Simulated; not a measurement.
# I4, a composed functional: a self-consistent calculation at fixed positions

Program: an electronic-structure code (development build), plane waves with its own PAW datasets. The cell is disordered. It was generated, and needn't be a real material.

## Input

Lengths are in Å, energies in eV and positions fractional. Keys for the starting density, mixing and convergence are left out.

```yaml
crystal:
  lattice:
    - [6.121528, -0.868399, -0.068226]
    - [-0.248116, 4.968467, 0.355291]
    - [0.362203, 0.867879, 5.745896]
  atoms:
    - { symbol: I, position: [0.674532, 0.181683, 0.747291] }
    - { symbol: I, position: [0.259098, 0.307056, 0.121309] }
    - { symbol: I, position: [0.124686, 0.849752, 0.684031] }
    - { symbol: I, position: [0.678683, 0.784485, 0.314949] }
kpoints:
  mp_grid: { grid: [3, 4, 3], shift: [0.5, 0.5, 0.5] }
magnetization:
  spin_polarized: false
scf:
  occupations: { method: fermi_dirac }
  lower_state_search: "off"
hamiltonian:
  pseudopotentials: { kind: paw }
  xc: { exchange: r2scan, correlation: pbe }
basis:
  ecutwfc: 500
```

## Result

- Free energy: -30108.1806 eV per cell, -7527.0452 eV per atom (its zero depends on the PAW datasets)
- Energy extrapolated to zero smearing: -30108.0855 eV per cell
- Valence electrons: 68
- k-points at the start of the run: 18
- Spin: not polarised

Electrons near each atom are the smooth valence density's integral over a sphere (radii in Å: I 1.40). The spheres may overlap, only waves up to 11 Å⁻¹ are summed, and the values aren't ionic charges.

| Atom | Electrons |
|---|---|
| I 1 | 14.89 |
| I 2 | 14.90 |
| I 3 | 14.89 |
| I 4 | 14.89 |

Long-wave Fourier components of the smooth valence density, as its integral over the cell times exp(-iG·r), in electrons:

| h k l | d, Å | Re | Im |
|---|---|---|---|
| 1 0 0 | 6.054 | -3.46 | 1.23 |
| 0 0 1 | 5.670 | -1.32 | 4.35 |
| 0 1 0 | 4.770 | 11.6 | -0.79 |
| 1 0 1 | 4.300 | -3.20 | -2.30 |
| 1 -1 0 | 4.178 | 7.37 | -1.53 |
| 0 1 1 | 4.139 | -2.05 | -4.75 |
| 1 0 -1 | 3.994 | -0.45 | -17.7 |
| 1 -1 -1 | 3.627 | -14.5 | 33.4 |
| 1 1 0 | 3.427 | -3.20 | 12.5 |
| 0 1 -1 | 3.302 | -10.9 | -25.8 |
| 1 1 1 | 3.240 | -16.5 | 35.8 |
| 1 -1 1 | 3.150 | 22.8 | -22.6 |
| 2 0 0 | 3.027 | -22.2 | -25.0 |
| 0 0 2 | 2.835 | -22.1 | -9.96 |

This state isn't known to be the ground state.
